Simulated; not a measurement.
# Ir4Sm6B4, PBE: a self-consistent calculation at fixed positions

Program: an electronic-structure code (development build), plane waves with its own PAW datasets. The cell is a known structure type with other elements put in, then strained and with its atoms displaced. It was generated, and needn't be a real material.

## Input

Lengths are in Å, energies in eV and positions fractional. Keys for the starting density, mixing and convergence are left out.

```yaml
crystal:
  lattice:
    - [4.030179, -0.058485, -0.021256]
    - [2.090701, -4.963565, -0.12761]
    - [0.068875, -0.293203, -12.721694]
  atoms:
    - { symbol: Ir, position: [0.811599, 0.382639, 0.734671] }
    - { symbol: Ir, position: [0.17427, 0.665783, 0.258888] }
    - { symbol: Sm, position: [0.518054, 0.973174, 0.746787] }
    - { symbol: Sm, position: [0.505133, 0.042621, 0.243366] }
    - { symbol: B, position: [0.914442, 0.155436, 0.903664] }
    - { symbol: B, position: [0.084408, 0.896521, 0.408548] }
    - { symbol: B, position: [0.071505, 0.913115, 0.09474] }
    - { symbol: B, position: [0.924494, 0.164346, 0.593668] }
    - { symbol: Ir, position: [0.592662, 0.951239, 0.994506] }
    - { symbol: Ir, position: [0.52843, 0.974402, 0.495462] }
    - { symbol: Sm, position: [0.240448, 0.516337, 0.878301] }
    - { symbol: Sm, position: [0.778305, 0.452888, 0.392332] }
    - { symbol: Sm, position: [0.764218, 0.477918, 0.107083] }
    - { symbol: Sm, position: [0.236562, 0.543817, 0.614498] }
kpoints:
  mp_grid: { grid: [5, 4, 2], shift: [0.0, 0.5, 0.5] }
magnetization:
  spin_polarized: false
scf:
  occupations: { method: methfessel_paxton, width: 0.0224 }
  lower_state_search: "off"
hamiltonian:
  pseudopotentials: { kind: paw }
  xc: pbe
basis:
  ecutwfc: 420
```

## Result

- Free energy: -97808.2628 eV per cell, -6986.3045 eV per atom (its zero depends on the PAW datasets)
- Energy extrapolated to zero smearing: -97808.2630 eV per cell
- Valence electrons: 176
- k-points at the start of the run: 20
- Spin: not polarised

Electrons near each atom are the smooth valence density's integral over a sphere (radii in Å: Ir 1.40, Sm 1.40, B 1.15). The spheres may overlap, only waves up to 11 Å⁻¹ are summed, and the values aren't ionic charges.

| Atom | Electrons |
|---|---|
| Ir 1 | 16.40 |
| Ir 2 | 16.22 |
| Sm 3 | 13.91 |
| Sm 4 | 13.93 |
| B 5 | 2.54 |
| B 6 | 2.63 |
| B 7 | 2.58 |
| B 8 | 2.63 |
| Ir 9 | 15.95 |
| Ir 10 | 15.87 |
| Sm 11 | 13.90 |
| Sm 12 | 13.87 |
| Sm 13 | 13.88 |
| Sm 14 | 14.00 |

Long-wave Fourier components of the smooth valence density, as its integral over the cell times exp(-iG·r), in electrons:

| h k l | d, Å | Re | Im |
|---|---|---|---|
| 0 0 1 | 12.711 | -2.68 | 1.68 |
| 0 0 2 | 6.355 | -14.7 | -0.87 |
| 0 1 0 | 4.929 | -8.33 | 5.89 |
| 0 1 1 | 4.669 | 13.7 | -3.09 |
| 0 1 -1 | 4.525 | -11.5 | 6.47 |
| 0 0 3 | 4.237 | 3.76 | -1.91 |
| 0 1 2 | 3.986 | 13.6 | 4.50 |
| 0 1 -2 | 3.810 | 13.4 | 2.19 |
| 1 1 0 | 3.768 | -22.6 | 3.35 |
| 1 0 0 | 3.691 | -21.8 | 10.6 |
| 1 1 1 | 3.640 | -3.11 | 1.00 |
| 1 1 -1 | 3.587 | -1.16 | 5.93 |
| 1 0 -1 | 3.553 | -2.42 | 6.07 |
| 1 0 1 | 3.537 | 2.22 | 2.85 |

This state isn't known to be the ground state.
